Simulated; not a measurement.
# Rb4Sn2Zn10, a composed functional: a self-consistent calculation at fixed positions

Program: an electronic-structure code (development build), plane waves with its own PAW datasets. The cell is a known structure type with other elements put in, then strained and with its atoms displaced. It was generated, and needn't be a real material.

## Input

Lengths are in Å, energies in eV and positions fractional. Keys for the starting density, mixing and convergence are left out.

```yaml
crystal:
  lattice:
    - [4.790127, 0.002864, -0.037492]
    - [2.389749, -8.758306, -0.032384]
    - [0.076392, -0.014978, -9.741504]
  atoms:
    - { symbol: Rb, position: [0.806193, 0.400704, 0.746708] }
    - { symbol: Rb, position: [0.214485, 0.590944, 0.253857] }
    - { symbol: Rb, position: [0.005531, 0.005091, 0.995447] }
    - { symbol: Rb, position: [0.000684, 0.000401, 0.50364] }
    - { symbol: Sn, position: [0.449907, 0.102801, 0.754103] }
    - { symbol: Sn, position: [0.561529, 0.89101, 0.245649] }
    - { symbol: Zn, position: [0.184062, 0.633056, 0.88747] }
    - { symbol: Zn, position: [0.809373, 0.37212, 0.390125] }
    - { symbol: Zn, position: [0.828721, 0.371554, 0.110539] }
    - { symbol: Zn, position: [0.190642, 0.625082, 0.608381] }
    - { symbol: Zn, position: [0.340529, 0.31256, 0.987604] }
    - { symbol: Zn, position: [0.651962, 0.691642, 0.483334] }
    - { symbol: Zn, position: [0.646769, 0.698626, 0.017991] }
    - { symbol: Zn, position: [0.338453, 0.314243, 0.520785] }
    - { symbol: Zn, position: [0.612066, 0.78747, 0.752808] }
    - { symbol: Zn, position: [0.412692, 0.200587, 0.257544] }
kpoints:
  mp_grid: { grid: [4, 2, 2], shift: [0.0, 0.5, 0.0] }
magnetization:
  spin_polarized: false
scf:
  occupations: { method: fermi_dirac }
  lower_state_search: "off"
hamiltonian:
  pseudopotentials: { kind: paw }
  xc: { exchange: r2scan, correlation: pbesol }
basis:
  ecutwfc: 500
```

## Result

- Free energy: -58537.1639 eV per cell, -3658.5727 eV per atom (its zero depends on the PAW datasets)
- Energy extrapolated to zero smearing: -58537.0480 eV per cell
- Valence electrons: 184
- k-points at the start of the run: 8
- Spin: not polarised

Electrons near each atom are the smooth valence density's integral over a sphere (radii in Å: Rb 1.40, Sn 1.40, Zn 1.40). The spheres may overlap, only waves up to 11 Å⁻¹ are summed, and the values aren't ionic charges.

| Atom | Electrons |
|---|---|
| Rb 1 | 7.53 |
| Rb 2 | 7.52 |
| Rb 3 | 7.52 |
| Rb 4 | 7.53 |
| Sn 5 | 12.24 |
| Sn 6 | 12.25 |
| Zn 7 | 11.05 |
| Zn 8 | 11.06 |
| Zn 9 | 11.07 |
| Zn 10 | 11.08 |
| Zn 11 | 11.07 |
| Zn 12 | 11.08 |
| Zn 13 | 11.10 |
| Zn 14 | 11.08 |
| Zn 15 | 11.08 |
| Zn 16 | 11.07 |

Long-wave Fourier components of the smooth valence density, as its integral over the cell times exp(-iG·r), in electrons:

| h k l | d, Å | Re | Im |
|---|---|---|---|
| 0 0 1 | 9.741 | -0.18 | 0.36 |
| 0 1 0 | 8.760 | -18.7 | 0.53 |
| 0 1 1 | 6.523 | -11.9 | 0.76 |
| 0 1 -1 | 6.503 | 15.3 | 0.63 |
| 0 0 2 | 4.870 | 4.87 | 0.27 |
| 1 0 0 | 4.622 | -27.5 | 0.37 |
| 1 1 0 | 4.619 | -27.9 | -0.13 |
| 0 2 0 | 4.380 | -26.6 | 0.37 |
| 0 1 2 | 4.262 | -19.7 | 0.84 |
| 0 1 -2 | 4.251 | -19.2 | -1.22 |
| 1 1 1 | 4.199 | -11.0 | -1.08 |
| 1 0 1 | 4.199 | 11.2 | 1.30 |
| 1 0 -1 | 4.152 | -10.5 | -1.45 |
| 1 1 -1 | 4.148 | 8.33 | -1.15 |

This state isn't known to be the ground state.
